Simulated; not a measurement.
# F6PtMn, PBE with spin-orbit coupling: a self-consistent calculation at fixed positions

Program: an electronic-structure code (development build), plane waves with its own PAW datasets. The cell matches entry 1536610 of the Crystallography Open Database, at 1.046 times its volume per atom.

## Input

Lengths are in Å, energies in eV and positions fractional. Keys for the starting density, mixing and convergence are left out.

```yaml
crystal:
  lattice:
    - [5.167113, 0.0, 0.0]
    - [-2.583557, 4.474852, 0.0]
    - [0.0, -2.983231, 4.815191]
  atoms:
    - { symbol: F, position: [0.239, 0.888, 0.76] }
    - { symbol: F, position: [0.872, 0.111, 0.76] }
    - { symbol: F, position: [0.649, 0.521, 0.76] }
    - { symbol: F, position: [0.761, 0.112, 0.24] }
    - { symbol: F, position: [0.128, 0.889, 0.24] }
    - { symbol: F, position: [0.351, 0.479, 0.24] }
    - { symbol: Pt, position: [0.0, 0.0, 0.0] }
    - { symbol: Mn, position: [0.5, 0.0, 0.5], spin: 4.5, spin_axis: [-0.01624, 0.92495, -0.37973] }
kpoints:
  mp_grid: { grid: [4, 5, 4], shift: [0.0, 0.0, 0.0] }
magnetization:
  noncollinear: true
  spin_orbit: true
scf:
  occupations: { method: methfessel_paxton, width: 0.1403 }
hamiltonian:
  pseudopotentials: { kind: paw_fr }
  xc: pbe
basis:
  ecutwfc: 420
```

## Result

- Free energy: -21304.4153 eV per cell, -2663.0519 eV per atom (its zero depends on the PAW datasets)
- Energy extrapolated to zero smearing: -21304.4153 eV per cell
- Valence electrons: 75
- k-points at the start of the run: 42
- Spin: spinor wavefunctions
- Total spin moment of the cell: about (-0.5, 3.5, -3.5) μB

Electrons near each atom are the smooth valence density's integral over a sphere (radii in Å: F 0.96, Pt 1.40, Mn 1.40). The spheres may overlap, only waves up to 11 Å⁻¹ are summed, and the values aren't ionic charges. The spin moments are the program's own, under a smooth weight round each atom that overlaps its neighbours', so an atom can show some of a neighbour's spin and they needn't add up to the total.

| Atom | Electrons | Spin moment (x, y, z), μB |
|---|---|---|
| F 1 | 6.74 | -0.01, 0.12, -0.12 |
| F 2 | 6.74 | -0.01, 0.12, -0.12 |
| F 3 | 6.74 | -0.02, 0.12, -0.12 |
| F 4 | 6.74 | -0.01, 0.12, -0.12 |
| F 5 | 6.74 | -0.01, 0.12, -0.12 |
| F 6 | 6.74 | -0.02, 0.12, -0.12 |
| Pt 7 | 17.69 | 0.00, 0.10, -0.10 |
| Mn 8 | 14.15 | -0.41, 2.96, -2.92 |

Long-wave Fourier components of the smooth valence density, as its integral over the cell times exp(-iG·r), in electrons:

| h k l | d, Å | Re | Im |
|---|---|---|---|
| 0 0 1 | 4.815 | 4.13 | 0.00 |
| 1 -1 0 | 4.274 | 3.52 | 0.00 |
| 1 0 0 | 4.274 | 3.52 | 0.00 |
| 0 1 -1 | 4.274 | 3.52 | 0.00 |
| 0 1 0 | 3.804 | 30.4 | 0.00 |
| 1 -1 1 | 3.804 | 30.4 | 0.00 |
| 1 0 -1 | 3.804 | 30.4 | 0.00 |
| 1 -1 -1 | 2.810 | 14.4 | 0.00 |
| 1 0 1 | 2.810 | 14.4 | 0.00 |
| 0 1 -2 | 2.810 | 14.4 | 0.00 |
| 1 -2 1 | 2.584 | 5.14 | 0.00 |
| 1 1 -1 | 2.584 | 5.14 | 0.00 |
| 2 -1 0 | 2.584 | 5.14 | 0.00 |
| 0 1 1 | 2.427 | -1.45 | 0.00 |

This state isn't known to be the ground state.
